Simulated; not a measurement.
# Sn2Ni2Co2, HSE06: a self-consistent calculation at fixed positions

Program: an electronic-structure code (development build), plane waves with its own PAW datasets. The cell is strained, with displaced atoms. It was generated, and needn't be a real material.

## Input

Lengths are in Å, energies in eV and positions fractional. Keys for the starting density, mixing and convergence are left out.

```yaml
crystal:
  lattice:
    - [2.039273, 3.500658, -0.005261]
    - [-2.087119, 3.528282, 0.031487]
    - [-0.046452, 0.01914, 5.162926]
  atoms:
    - { symbol: Sn, position: [0.354113, 0.305971, 0.25424] }
    - { symbol: Sn, position: [0.629949, 0.711272, 0.752133] }
    - { symbol: Ni, position: [0.356038, 0.316892, 0.75371] }
    - { symbol: Ni, position: [0.657456, 0.669928, 0.245202] }
    - { symbol: Co, position: [0.995638, 0.989732, 0.004658] }
    - { symbol: Co, position: [0.040386, 0.976803, 0.50333] }
kpoints:
  mp_grid: { grid: [3, 3, 2], shift: [0, 0, 0] }
magnetization:
  spin_polarized: false
scf:
  occupations: { method: fermi_dirac }
hamiltonian:
  pseudopotentials: { kind: paw }
  xc: hse06
basis:
  ecutwfc: 420
```

## Result

The hybrid ran on the mesh above. Its free energy and density were then corrected to a 5×5×4 mesh, by adding the change that a PBE run showed between the two meshes.

- Free energy: -33978.1480 eV per cell, -5663.0247 eV per atom (its zero depends on the PAW datasets)
- Valence electrons: 98
- k-points at the start of the run: 10
- Spin: not polarised

Electrons near each atom are the smooth valence density's integral over a sphere (radii in Å: Sn 1.40, Ni 1.38, Co 1.39). The spheres may overlap, only waves up to 11 Å⁻¹ are summed, and the values aren't ionic charges.

| Atom | Electrons |
|---|---|
| Sn 1 | 12.77 |
| Sn 2 | 12.86 |
| Ni 3 | 18.35 |
| Ni 4 | 18.30 |
| Co 5 | 16.94 |
| Co 6 | 16.98 |

Long-wave Fourier components of the smooth valence density, as its integral over the cell times exp(-iG·r), in electrons:

| h k l | d, Å | Re | Im |
|---|---|---|---|
| 0 0 1 | 5.162 | 0.72 | -0.12 |
| 0 1 0 | 3.579 | 8.71 | 2.64 |
| 1 0 0 | 3.537 | -2.28 | -2.95 |
| 1 1 0 | 3.514 | 3.51 | -0.17 |
| 0 1 1 | 2.968 | 8.81 | 1.11 |
| 1 0 -1 | 2.934 | -9.88 | 5.54 |
| 0 1 -1 | 2.915 | -9.19 | -2.37 |
| 1 1 1 | 2.915 | -10.8 | 2.03 |
| 1 0 1 | 2.902 | 9.94 | 2.19 |
| 1 1 -1 | 2.895 | 10.2 | 2.30 |
| 0 0 2 | 2.581 | -16.3 | -0.78 |
| 0 1 2 | 2.113 | 34.2 | 1.32 |
| 1 0 -2 | 2.097 | 38.6 | -1.20 |
| 1 1 2 | 2.087 | 34.7 | -1.38 |

This state isn't known to be the ground state.
